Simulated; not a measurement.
# Eu6C2O8, RPBE: a self-consistent calculation at fixed positions

Program: an electronic-structure code (development build), plane waves with its own PAW datasets. The cell is a known structure type with other elements put in, then strained and with its atoms displaced. It was generated, and needn't be a real material.

## Input

Lengths are in Å, energies in eV and positions fractional. Keys for the starting density, mixing and convergence are left out.

```yaml
crystal:
  lattice:
    - [7.174595, 0.040618, 0.128364]
    - [0.034802, 6.300771, 0.210003]
    - [0.101923, 0.194612, 5.500595]
  atoms:
    - { symbol: Eu, position: [0.245145, 0.332874, 0.978761] }
    - { symbol: Eu, position: [0.2491, 0.669881, 0.476833] }
    - { symbol: Eu, position: [0.749488, 0.326473, 0.98721] }
    - { symbol: Eu, position: [0.733952, 0.663493, 0.490583] }
    - { symbol: Eu, position: [0.495243, 0.843058, 0.985567] }
    - { symbol: Eu, position: [0.001706, 0.157525, 0.479324] }
    - { symbol: C, position: [0.995678, 0.817136, 0.988495] }
    - { symbol: C, position: [0.505483, 0.184786, 0.483226] }
    - { symbol: O, position: [0.21207, 0.703907, 0.886559] }
    - { symbol: O, position: [0.289198, 0.312071, 0.386679] }
    - { symbol: O, position: [0.791889, 0.699412, 0.903622] }
    - { symbol: O, position: [0.708052, 0.315387, 0.396918] }
    - { symbol: O, position: [0.004968, 0.107839, 0.898595] }
    - { symbol: O, position: [0.500507, 0.883173, 0.40307] }
    - { symbol: O, position: [0.503888, 0.172233, 0.795725] }
    - { symbol: O, position: [0.001545, 0.812653, 0.320521] }
kpoints:
  mp_grid: { grid: [3, 3, 4], shift: [0.0, 0.5, 0.5] }
magnetization:
  spin_polarized: false
scf:
  occupations: { method: fermi_dirac }
  lower_state_search: "off"
hamiltonian:
  pseudopotentials: { kind: paw }
  xc: rpbe
basis:
  ecutwfc: 420
```

## Result

- Free energy: -57684.1181 eV per cell, -3605.2574 eV per atom (its zero depends on the PAW datasets)
- Energy extrapolated to zero smearing: -57682.0061 eV per cell
- Valence electrons: 158
- k-points at the start of the run: 18
- Spin: not polarised

Electrons near each atom are the smooth valence density's integral over a sphere (radii in Å: Eu 1.40, C 1.06, O 0.95). The spheres may overlap, only waves up to 11 Å⁻¹ are summed, and the values aren't ionic charges.

| Atom | Electrons |
|---|---|
| Eu 1 | 14.98 |
| Eu 2 | 15.06 |
| Eu 3 | 14.98 |
| Eu 4 | 15.02 |
| Eu 5 | 14.99 |
| Eu 6 | 14.95 |
| C 7 | 3.30 |
| C 8 | 3.35 |
| O 9 | 5.65 |
| O 10 | 5.65 |
| O 11 | 5.65 |
| O 12 | 5.69 |
| O 13 | 5.64 |
| O 14 | 5.66 |
| O 15 | 5.69 |
| O 16 | 5.68 |

Long-wave Fourier components of the smooth valence density, as its integral over the cell times exp(-iG·r), in electrons:

| h k l | d, Å | Re | Im |
|---|---|---|---|
| 1 0 0 | 7.171 | -1.07 | -0.64 |
| 0 1 0 | 6.289 | -4.24 | 0.52 |
| 0 0 1 | 5.488 | -0.71 | -0.29 |
| 1 1 0 | 4.750 | 1.27 | -10.5 |
| 1 -1 0 | 4.707 | -0.43 | 9.48 |
| 1 0 1 | 4.436 | -9.13 | -2.70 |
| 1 0 -1 | 4.285 | -8.31 | 2.29 |
| 0 1 1 | 4.283 | 3.54 | -9.80 |
| 0 1 -1 | 4.002 | -1.09 | -11.3 |
| 1 1 1 | 3.734 | -8.00 | -1.71 |
| 1 -1 -1 | 3.623 | -7.92 | 1.46 |
| 2 0 0 | 3.585 | -14.3 | -3.30 |
| 1 -1 1 | 3.525 | -6.76 | -0.84 |
| 1 1 -1 | 3.465 | -7.11 | 3.00 |

This state isn't known to be the ground state.
